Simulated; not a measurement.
# OPbSr3, PBEsol: a self-consistent calculation at fixed positions

Program: an electronic-structure code (development build), plane waves with its own PAW datasets. The cell is a known structure type with other elements put in, then strained and with its atoms displaced. It was generated, and needn't be a real material.

## Input

Lengths are in Å, energies in eV and positions fractional. Keys for the starting density, mixing and convergence are left out.

```yaml
crystal:
  lattice:
    - [5.130897, -0.003806, -0.008789]
    - [-0.003806, 5.141253, -0.009108]
    - [-0.008789, -0.009108, 5.125548]
  atoms:
    - { symbol: O, position: [0.483461, 0.462637, 0.518673] }
    - { symbol: Pb, position: [0.977155, 0.995545, 0.982009] }
    - { symbol: Sr, position: [0.040657, 0.494975, 0.512127] }
    - { symbol: Sr, position: [0.468099, 0.040179, 0.488583] }
    - { symbol: Sr, position: [0.480365, 0.496333, 0.995651] }
kpoints:
  mp_grid: { grid: [4, 4, 4], shift: [0.0, 0.5, 0.0] }
magnetization:
  spin_polarized: false
scf:
  occupations: { method: fermi_dirac }
  lower_state_search: "off"
hamiltonian:
  pseudopotentials: { kind: paw }
  xc: pbesol
basis:
  ecutwfc: 420
```

## Result

- Free energy: -22796.8131 eV per cell, -4559.3626 eV per atom (its zero depends on the PAW datasets)
- Energy extrapolated to zero smearing: -22796.8071 eV per cell
- Valence electrons: 50
- k-points at the start of the run: 32
- Spin: not polarised

Electrons near each atom are the smooth valence density's integral over a sphere (radii in Å: O 0.95, Pb 1.40, Sr 1.40). The spheres may overlap, only waves up to 11 Å⁻¹ are summed, and the values aren't ionic charges.

| Atom | Electrons |
|---|---|
| O 1 | 5.67 |
| Pb 2 | 12.14 |
| Sr 3 | 8.16 |
| Sr 4 | 8.21 |
| Sr 5 | 8.10 |

Long-wave Fourier components of the smooth valence density, as the integral over the cell of the density times exp(-iG·r), in electrons:

| h k l | d, Å | Re | Im |
|---|---|---|---|
| 0 1 0 | 5.141 | -1.63 | -3.22 |
| 1 0 0 | 5.131 | -1.68 | -3.17 |
| 0 0 1 | 5.125 | -1.58 | 2.16 |
| 0 1 -1 | 3.636 | 8.33 | 3.44 |
| 1 -1 0 | 3.634 | 9.06 | 0.05 |
| 1 0 -1 | 3.632 | 8.38 | 2.60 |
| 1 1 0 | 3.629 | 8.03 | 5.61 |
| 0 1 1 | 3.623 | 8.36 | 2.35 |
| 1 0 1 | 3.620 | 8.30 | 4.70 |
| 1 1 -1 | 2.969 | 16.8 | -2.31 |
| 1 -1 1 | 2.965 | 15.5 | 4.04 |
| 1 -1 -1 | 2.965 | 16.0 | 1.14 |
| 1 1 1 | 2.955 | 15.9 | 0.57 |
| 0 2 0 | 2.571 | 20.7 | 0.82 |

This state isn't known to be the ground state.
